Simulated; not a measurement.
# CdGa2H4Br4Cu2Zr2, a composed functional: a self-consistent calculation at fixed positions

Program: an electronic-structure code (development build), plane waves with its own PAW datasets. The cell is a stack of two films. It was generated, and needn't be a real material.

## Input

Lengths are in Å, energies in eV and positions fractional. Keys for the starting density, mixing and convergence are left out.

```yaml
crystal:
  lattice:
    - [4.932331, -0.030769, -0.054043]
    - [2.496095, -4.768364, -0.060734]
    - [-0.138814, 0.08902, 12.667124]
  atoms:
    - { symbol: Cd, position: [0.92439, 0.970445, 0.092426] }
    - { symbol: Ga, position: [0.640125, 0.612684, 0.154476] }
    - { symbol: Ga, position: [0.275661, 0.17718, 0.248225] }
    - { symbol: H, position: [0.255493, 0.877487, 0.227505] }
    - { symbol: H, position: [0.493849, 0.268891, 0.130395] }
    - { symbol: H, position: [0.827668, 0.623987, 0.048313] }
    - { symbol: H, position: [0.885601, 0.5231, 0.295598] }
    - { symbol: Br, position: [0.15673, 0.79458, 0.568364] }
    - { symbol: Br, position: [0.527898, 0.125166, 0.884218] }
    - { symbol: Cu, position: [0.842482, 0.478475, 0.449541] }
    - { symbol: Cu, position: [0.125942, 0.811345, 0.783758] }
    - { symbol: Zr, position: [0.515223, 0.131703, 0.381372] }
    - { symbol: Zr, position: [0.827223, 0.503869, 0.711901] }
    - { symbol: Br, position: [0.428103, 0.127739, 0.614605] }
    - { symbol: Br, position: [0.836107, 0.446393, 0.959381] }
kpoints:
  mp_grid: { grid: [4, 4, 2], shift: [0.0, 0.0, 0.0] }
magnetization:
  spin_polarized: false
scf:
  occupations: { method: fermi_dirac, width: 0.1243 }
  lower_state_search: "off"
hamiltonian:
  pseudopotentials: { kind: paw }
  xc: { exchange: r2scan, correlation: pbe }
basis:
  ecutwfc: 500
```

## Result

- Free energy: -48718.3904 eV per cell, -3247.8927 eV per atom (its zero depends on the PAW datasets)
- Energy extrapolated to zero smearing: -48718.2011 eV per cell
- Valence electrons: 140
- k-points at the start of the run: 20
- Spin: not polarised

Electrons near each atom are the smooth valence density's integral over a sphere (radii in Å: Cd 1.40, Ga 1.40, H 0.66, Br 1.40, Cu 1.40, Zr 1.40). The spheres may overlap, only waves up to 11 Å⁻¹ are summed, and the values aren't ionic charges.

| Atom | Electrons |
|---|---|
| Cd 1 | 18.66 |
| Ga 2 | 11.98 |
| Ga 3 | 12.95 |
| H 4 | 0.63 |
| H 5 | 0.57 |
| H 6 | 0.80 |
| H 7 | 0.55 |
| Br 8 | 6.11 |
| Br 9 | 6.06 |
| Cu 10 | 18.18 |
| Cu 11 | 18.16 |
| Zr 12 | 10.31 |
| Zr 13 | 9.59 |
| Br 14 | 6.14 |
| Br 15 | 6.37 |

Long-wave Fourier components of the smooth valence density, as its integral over the cell times exp(-iG·r), in electrons:

| h k l | d, Å | Re | Im |
|---|---|---|---|
| 0 0 1 | 12.664 | 0.48 | -7.67 |
| 0 0 2 | 6.332 | -9.42 | -7.24 |
| 0 1 0 | 4.752 | 2.62 | 4.10 |
| 0 1 -1 | 4.470 | 37.3 | 13.8 |
| 0 1 1 | 4.429 | -1.20 | 7.52 |
| 1 1 0 | 4.399 | -2.84 | -10.9 |
| 1 0 0 | 4.355 | 18.5 | 14.1 |
| 0 0 3 | 4.221 | -20.5 | -31.3 |
| 1 1 -1 | 4.189 | 30.5 | -6.07 |
| 1 0 -1 | 4.135 | -4.95 | -10.4 |
| 1 1 1 | 4.123 | 10.8 | 28.5 |
| 1 0 1 | 4.102 | 16.9 | 14.9 |
| 0 1 -2 | 3.827 | -21.8 | 0.67 |
| 0 1 2 | 3.776 | 3.19 | -15.6 |

This state isn't known to be the ground state.
